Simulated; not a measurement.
# O3CaGeLi2, a composed functional: a self-consistent calculation at fixed positions

Program: an electronic-structure code (development build), plane waves with its own PAW datasets. The cell is a crystal's, with a point defect. It was generated, and needn't be a real material.

## Input

Lengths are in Å, energies in eV and positions fractional. Keys for the starting density, mixing and convergence are left out.

```yaml
crystal:
  lattice:
    - [-2.533607, 2.593118, 3.177358]
    - [2.719184, -2.675275, 3.386065]
    - [2.475502, 2.61717, -3.241402]
  atoms:
    - { symbol: O, position: [0.342761, 0.335622, 0.371953] }
    - { symbol: O, position: [0.956113, 0.954566, 0.624432] }
    - { symbol: O, position: [0.072297, 0.636566, 0.003711] }
    - { symbol: Ca, position: [0.518337, 0.504358, 0.994915] }
    - { symbol: Ge, position: [0.001791, 0.998234, 0.030691] }
    - { symbol: Li, position: [0.743249, 0.26032, 0.490243] }
    - { symbol: Li, position: [0.248404, 0.734546, 0.502198] }
kpoints:
  mp_grid: { grid: [5, 4, 5], shift: [0.5, 0.5, 0.0] }
magnetization:
  spin_polarized: false
scf:
  occupations: { method: methfessel_paxton, width: 0.0687 }
  lower_state_search: "off"
hamiltonian:
  pseudopotentials: { kind: paw }
  xc: { exchange: { rpbe: 0.89, rpw86: 0.11 }, correlation: pbesol }
total_charge: 2
basis:
  ecutwfc: 420
```

## Result

- Free energy: -8278.4063 eV per cell, -1182.6295 eV per atom (its zero depends on the PAW datasets)
- Energy extrapolated to zero smearing: -8278.4063 eV per cell
- Valence electrons: 46
- k-points at the start of the run: 50
- Spin: not polarised

Electrons near each atom are the smooth valence density's integral over a sphere (radii in Å: O 0.95, Ca 1.40, Ge 1.40, Li 1.40). The spheres may overlap, only waves up to 11 Å⁻¹ are summed, and the values aren't ionic charges.

| Atom | Electrons |
|---|---|
| O 1 | 5.72 |
| O 2 | 5.59 |
| O 3 | 5.57 |
| Ca 4 | 8.32 |
| Ge 5 | 14.03 |
| Li 6 | 3.09 |
| Li 7 | 3.10 |

Long-wave Fourier components of the smooth valence density, as its integral over the cell times exp(-iG·r), in electrons:

| h k l | d, Å | Re | Im |
|---|---|---|---|
| 0 1 0 | 4.183 | 2.38 | 1.33 |
| 0 1 -1 | 4.126 | 3.16 | 3.15 |
| 1 0 0 | 4.031 | 10.9 | -4.68 |
| 1 0 -1 | 3.962 | 11.2 | -2.93 |
| 1 -1 0 | 3.715 | 18.5 | -3.19 |
| 0 0 1 | 3.637 | 10.4 | -2.07 |
| 1 1 -1 | 3.277 | 7.73 | -3.90 |
| 1 -1 1 | 2.604 | 7.48 | -3.52 |
| 1 -1 -1 | 2.594 | 7.80 | -0.65 |
| 0 2 -1 | 2.530 | 14.1 | -10.1 |
| 1 1 0 | 2.462 | 17.0 | 8.73 |
| 1 1 -2 | 2.408 | 15.9 | 10.5 |
| 2 0 -1 | 2.391 | 16.0 | -9.55 |
| 1 -2 0 | 2.249 | 7.01 | 5.47 |

This state isn't known to be the ground state.
